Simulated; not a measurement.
# Li2Mn4O8, r2SCAN: a self-consistent calculation at fixed positions

Program: an electronic-structure code (development build), plane waves with its own PAW datasets. The cell matches entry 1513996 of the Crystallography Open Database, at 1.035 times its volume per atom.

## Input

Lengths are in Å, energies in eV and positions fractional. Keys for the starting density, mixing and convergence are left out.

```yaml
crystal:
  lattice:
    - [0.0, 4.16927048, 4.16927048]
    - [4.16927048, 0.0, 4.16927048]
    - [4.16927048, 4.16927048, 0.0]
  atoms:
    - { symbol: Li, position: [0.125, 0.125, 0.125] }
    - { symbol: Li, position: [0.875, 0.875, 0.875] }
    - { symbol: Mn, position: [0.5, 0.5, 0.5] }
    - { symbol: Mn, position: [0.0, 0.5, 0.5] }
    - { symbol: Mn, position: [0.5, 0.5, 0.0] }
    - { symbol: Mn, position: [0.5, 0.0, 0.5] }
    - { symbol: O, position: [0.263, 0.263, 0.263] }
    - { symbol: O, position: [0.289, 0.737, 0.737] }
    - { symbol: O, position: [0.263, 0.263, 0.711] }
    - { symbol: O, position: [0.737, 0.289, 0.737] }
    - { symbol: O, position: [0.711, 0.263, 0.263] }
    - { symbol: O, position: [0.737, 0.737, 0.737] }
    - { symbol: O, position: [0.263, 0.711, 0.263] }
    - { symbol: O, position: [0.737, 0.737, 0.289] }
kpoints:
  mp_grid: { grid: [4, 4, 4], shift: [0.0, 0.0, 0.0] }
magnetization:
  spin_polarized: false
scf:
  occupations: { method: fermi_dirac }
  lower_state_search: "off"
hamiltonian:
  pseudopotentials: { kind: paw }
  xc: r2scan
basis:
  ecutwfc: 500
```

## Result

- Free energy: -20575.8449 eV per cell, -1469.7032 eV per atom (its zero depends on the PAW datasets)
- Energy extrapolated to zero smearing: -20575.4157 eV per cell
- Valence electrons: 114
- k-points at the start of the run: 8
- Spin: not polarised

Electrons near each atom are the smooth valence density's integral over a sphere (radii in Å: Li 1.40, Mn 1.40, O 0.95). The spheres may overlap, only waves up to 11 Å⁻¹ are summed, and the values aren't ionic charges.

| Atom | Electrons |
|---|---|
| Li 1 | 3.35 |
| Li 2 | 3.35 |
| Mn 3 | 15.21 |
| Mn 4 | 15.21 |
| Mn 5 | 15.21 |
| Mn 6 | 15.21 |
| O 7 | 5.69 |
| O 8 | 5.69 |
| O 9 | 5.69 |
| O 10 | 5.69 |
| O 11 | 5.69 |
| O 12 | 5.69 |
| O 13 | 5.69 |
| O 14 | 5.69 |

Long-wave Fourier components of the smooth valence density, as its integral over the cell times exp(-iG·r), in electrons:

| h k l | d, Å | Re | Im |
|---|---|---|---|
| 0 0 1 | 4.814 | -27.1 | 0.00 |
| 0 1 0 | 4.814 | -27.1 | 0.00 |
| 1 0 0 | 4.814 | -27.1 | 0.00 |
| 1 1 1 | 4.814 | 27.1 | 0.00 |
| 0 1 -1 | 2.948 | 4.65 | 0.00 |
| 1 0 -1 | 2.948 | 4.65 | 0.00 |
| 1 1 2 | 2.948 | -4.65 | 0.00 |
| 1 -1 0 | 2.948 | 4.65 | 0.00 |
| 1 2 1 | 2.948 | -4.65 | 0.00 |
| 2 1 1 | 2.948 | -4.65 | 0.00 |
| 0 1 2 | 2.514 | -19.3 | 0.00 |
| 0 2 1 | 2.514 | -19.3 | 0.00 |
| 1 0 2 | 2.514 | -19.3 | 0.00 |
| 1 1 -1 | 2.514 | 19.3 | 0.00 |

This state isn't known to be the ground state.
